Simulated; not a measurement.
# SCs, LDA: a self-consistent calculation at fixed positions

Program: an electronic-structure code (development build), plane waves with its own PAW datasets. The cell is a known structure type with other elements put in, at an estimated volume. It was generated, and needn't be a real material.

## Input

Lengths are in Å, energies in eV and positions fractional. Keys for the starting density, mixing and convergence are left out.

```yaml
crystal:
  lattice:
    - [0.0, 3.07662, 3.07662]
    - [3.07662, 0.0, 3.07662]
    - [3.07662, 3.07662, 0.0]
  atoms:
    - { symbol: S, position: [0.0, 0.0, 0.0] }
    - { symbol: Cs, position: [0.5, 0.5, 0.5] }
kpoints:
  mp_grid: { grid: [5, 5, 5], shift: [0.0, 0.0, 0.0] }
magnetization:
  spin_polarized: false
scf:
  occupations: { method: cold, width: 0.2824 }
  lower_state_search: "off"
hamiltonian:
  pseudopotentials: { kind: paw }
  xc: lda
basis:
  ecutwfc: 420
```

## Result

- Free energy: -6374.8481 eV per cell, -3187.4241 eV per atom (its zero depends on the PAW datasets)
- Energy extrapolated to zero smearing: -6374.8554 eV per cell
- Valence electrons: 15
- k-points at the start of the run: 10
- Spin: not polarised

Electrons near each atom are the smooth valence density's integral over a sphere (radii in Å: S 1.32, Cs 1.40). The spheres may overlap, only waves up to 11 Å⁻¹ are summed, and the values aren't ionic charges.

| Atom | Electrons |
|---|---|
| S 1 | 5.17 |
| Cs 2 | 6.73 |

Long-wave Fourier components of the smooth valence density, as its integral over the cell times exp(-iG·r), in electrons:

| h k l | d, Å | Re | Im |
|---|---|---|---|
| 0 1 0 | 3.553 | -0.61 | 0.00 |
| 1 0 0 | 3.553 | -0.61 | 0.00 |
| 0 0 1 | 3.553 | -0.61 | 0.00 |
| 1 1 1 | 3.553 | -0.61 | 0.00 |
| 0 1 1 | 3.077 | 5.91 | 0.00 |
| 1 0 1 | 3.077 | 5.91 | 0.00 |
| 1 1 0 | 3.077 | 5.91 | 0.00 |
| 1 -1 0 | 2.175 | 2.15 | 0.00 |
| 0 1 -1 | 2.175 | 2.15 | 0.00 |
| 1 0 -1 | 2.175 | 2.15 | 0.00 |
| 1 2 1 | 2.175 | 2.15 | 0.00 |
| 2 1 1 | 2.175 | 2.15 | 0.00 |
| 1 1 2 | 2.175 | 2.15 | 0.00 |
| 1 -1 1 | 1.855 | 0.22 | 0.00 |

This state isn't known to be the ground state.
